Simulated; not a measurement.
# NdN, r2SCAN: a self-consistent calculation at fixed positions

Program: an electronic-structure code (development build), plane waves with its own PAW datasets. The cell is a known structure type with other elements put in, at an estimated volume. It was generated, and needn't be a real material.

## Input

Lengths are in Å, energies in eV and positions fractional. Keys for the starting density, mixing and convergence are left out.

```yaml
crystal:
  lattice:
    - [0.0, 2.508529, 2.508529]
    - [2.508529, 0.0, 2.508529]
    - [2.508529, 2.508529, 0.0]
  atoms:
    - { symbol: Nd, position: [0.0, 0.0, 0.0] }
    - { symbol: "N", position: [0.5, 0.5, 0.5] }
kpoints:
  mp_grid: { grid: [6, 6, 6], shift: [0.0, 0.0, 0.0] }
magnetization:
  spin_polarized: false
scf:
  occupations: { method: fermi_dirac, width: 0.0212 }
hamiltonian:
  pseudopotentials: { kind: paw }
  xc: r2scan
basis:
  ecutwfc: 500
```

## Result

- Free energy: -7730.5137 eV per cell, -3865.2568 eV per atom (its zero depends on the PAW datasets)
- Energy extrapolated to zero smearing: -7730.5043 eV per cell
- Valence electrons: 19
- k-points at the start of the run: 112 (the crystal's symmetry wasn't imposed)
- Spin: not polarised

Electrons near each atom are the smooth valence density's integral over a sphere (radii in Å: Nd 1.40, N 1.02). The spheres may overlap, only waves up to 11 Å⁻¹ are summed, and the values aren't ionic charges.

| Atom | Electrons |
|---|---|
| Nd 1 | 11.62 |
| N 2 | 4.83 |

Long-wave Fourier components of the smooth valence density, as its integral over the cell times exp(-iG·r), in electrons:

| h k l | d, Å | Re | Im |
|---|---|---|---|
| 0 0 1 | 2.897 | 2.83 | 0.00 |
| 0 1 0 | 2.897 | 2.83 | 0.00 |
| 1 0 0 | 2.897 | 2.83 | 0.00 |
| 1 1 1 | 2.897 | 2.83 | 0.00 |
| 0 1 1 | 2.509 | 7.94 | 0.00 |
| 1 0 1 | 2.509 | 7.94 | 0.00 |
| 1 1 0 | 2.509 | 7.94 | 0.00 |
| 0 1 -1 | 1.774 | 3.69 | 0.00 |
| 1 0 -1 | 1.774 | 3.72 | 0.00 |
| 1 1 2 | 1.774 | 3.72 | 0.00 |
| 1 2 1 | 1.774 | 3.72 | 0.00 |
| 1 -1 0 | 1.774 | 3.72 | 0.00 |
| 2 1 1 | 1.774 | 3.69 | 0.00 |
| 0 1 2 | 1.513 | 0.05 | 0.00 |

This state isn't known to be the ground state.
